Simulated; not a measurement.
# Zr4C3, r2SCAN: a self-consistent calculation at fixed positions

Program: an electronic-structure code (development build), plane waves with its own PAW datasets. The cell is a crystal's, with a point defect. It was generated, and needn't be a real material.

## Input

Lengths are in Å, energies in eV and positions fractional. Keys for the starting density, mixing and convergence are left out.

```yaml
crystal:
  lattice:
    - [-2.345927, 4.774636, 2.454857]
    - [2.389425, -2.377681, 4.933939]
    - [2.460774, 2.445599, -0.001715]
  atoms:
    - { symbol: Zr, position: [0.976773, 0.961537, 0.979911] }
    - { symbol: Zr, position: [0.002594, 0.524228, 0.492043] }
    - { symbol: Zr, position: [0.501353, 0.768578, 0.742769] }
    - { symbol: Zr, position: [0.492991, 0.275276, 0.288051] }
    - { symbol: C, position: [0.234595, 0.8482, 0.382849] }
    - { symbol: C, position: [0.741235, 0.116569, 0.619841] }
    - { symbol: C, position: [0.748515, 0.611128, 0.15415] }
kpoints:
  mp_grid: { grid: [3, 3, 5], shift: [0.5, 0.0, 0.0] }
magnetization:
  spin_polarized: false
scf:
  occupations: { method: fermi_dirac, width: 0.0344 }
  lower_state_search: "off"
hamiltonian:
  pseudopotentials: { kind: paw }
  xc: r2scan
basis:
  ecutwfc: 500
```

## Result

- Free energy: -17539.9145 eV per cell, -2505.7021 eV per atom (its zero depends on the PAW datasets)
- Energy extrapolated to zero smearing: -17539.9059 eV per cell
- Valence electrons: 60
- k-points at the start of the run: 23
- Spin: not polarised

Electrons near each atom are the smooth valence density's integral over a sphere (radii in Å: Zr 1.40, C 1.06). The spheres may overlap, only waves up to 11 Å⁻¹ are summed, and the values aren't ionic charges.

| Atom | Electrons |
|---|---|
| Zr 1 | 10.06 |
| Zr 2 | 10.10 |
| Zr 3 | 10.06 |
| Zr 4 | 9.90 |
| C 5 | 3.80 |
| C 6 | 3.67 |
| C 7 | 3.84 |

Long-wave Fourier components of the smooth valence density, as its integral over the cell times exp(-iG·r), in electrons:

| h k l | d, Å | Re | Im |
|---|---|---|---|
| 0 1 0 | 5.912 | 1.42 | 6.70 |
| 1 0 0 | 5.547 | 0.03 | 4.42 |
| 1 -1 0 | 4.375 | -1.81 | -4.07 |
| 1 1 0 | 3.780 | 2.05 | 2.64 |
| 0 0 1 | 3.317 | -4.31 | -1.44 |
| 1 0 1 | 3.306 | -0.18 | 2.64 |
| 0 2 0 | 2.956 | -0.62 | 1.68 |
| 0 1 1 | 2.950 | 0.37 | 6.46 |
| 1 -1 1 | 2.938 | -0.24 | -1.66 |
| 0 1 -1 | 2.838 | 14.9 | -2.11 |
| 1 1 1 | 2.836 | 14.0 | -0.89 |
| 1 -2 0 | 2.782 | 13.7 | 3.89 |
| 2 0 0 | 2.773 | 14.4 | 1.01 |
| 2 -1 0 | 2.664 | -1.88 | 0.69 |

This state isn't known to be the ground state.
